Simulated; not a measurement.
# F6NaMnCs2, PBE: a self-consistent calculation at fixed positions

Program: an electronic-structure code (development build), plane waves with its own PAW datasets. The cell matches entry 1535062 of the Crystallography Open Database, at 1.037 times its volume per atom.

## Input

Lengths are in Å, energies in eV and positions fractional. Keys for the starting density, mixing and convergence are left out.

```yaml
crystal:
  lattice:
    - [0.0, 4.433871, 4.433871]
    - [4.433871, 0.0, 4.433871]
    - [4.433871, 4.433871, 0.0]
  atoms:
    - { symbol: F, position: [0.785, 0.215, 0.215] }
    - { symbol: F, position: [0.215, 0.785, 0.215] }
    - { symbol: F, position: [0.215, 0.785, 0.785] }
    - { symbol: F, position: [0.785, 0.215, 0.785] }
    - { symbol: F, position: [0.215, 0.215, 0.785] }
    - { symbol: F, position: [0.785, 0.785, 0.215] }
    - { symbol: Na, position: [0.5, 0.5, 0.5] }
    - { symbol: Mn, position: [0.0, 0.0, 0.0] }
    - { symbol: Cs, position: [0.25, 0.25, 0.25] }
    - { symbol: Cs, position: [0.75, 0.75, 0.75] }
kpoints:
  mp_grid: { grid: [4, 4, 4], shift: [0.0, 0.0, 0.0] }
magnetization:
  spin_polarized: false
scf:
  occupations: { method: fermi_dirac }
  lower_state_search: "off"
hamiltonian:
  pseudopotentials: { kind: paw }
  xc: pbe
basis:
  ecutwfc: 420
```

## Result

- Free energy: -21585.7373 eV per cell, -2158.5737 eV per atom (its zero depends on the PAW datasets)
- Energy extrapolated to zero smearing: -21585.5477 eV per cell
- Valence electrons: 84
- k-points at the start of the run: 8
- Spin: not polarised

Electrons near each atom are the smooth valence density's integral over a sphere (radii in Å: F 0.96, Na 1.40, Mn 1.40, Cs 1.40). The spheres may overlap, only waves up to 11 Å⁻¹ are summed, and the values aren't ionic charges.

| Atom | Electrons |
|---|---|
| F 1 | 6.70 |
| F 2 | 6.70 |
| F 3 | 6.70 |
| F 4 | 6.70 |
| F 5 | 6.70 |
| F 6 | 6.70 |
| Na 7 | 8.18 |
| Mn 8 | 15.51 |
| Cs 9 | 6.70 |
| Cs 10 | 6.70 |

Long-wave Fourier components of the smooth valence density, as its integral over the cell times exp(-iG·r), in electrons:

| h k l | d, Å | Re | Im |
|---|---|---|---|
| 0 0 1 | 5.120 | 13.6 | 0.00 |
| 0 1 0 | 5.120 | 13.6 | 0.00 |
| 1 0 0 | 5.120 | 13.6 | 0.00 |
| 1 1 1 | 5.120 | 13.6 | 0.00 |
| 0 1 1 | 4.434 | 23.1 | 0.00 |
| 1 0 1 | 4.434 | 23.1 | 0.00 |
| 1 1 0 | 4.434 | 23.1 | 0.00 |
| 0 1 -1 | 3.135 | 14.6 | 0.00 |
| 1 0 -1 | 3.135 | 14.6 | 0.00 |
| 1 1 2 | 3.135 | 14.6 | 0.00 |
| 1 2 1 | 3.135 | 14.6 | 0.00 |
| 1 -1 0 | 3.135 | 14.6 | 0.00 |
| 2 1 1 | 3.135 | 14.6 | 0.00 |
| 0 1 2 | 2.674 | 1.36 | 0.00 |

This state isn't known to be the ground state.
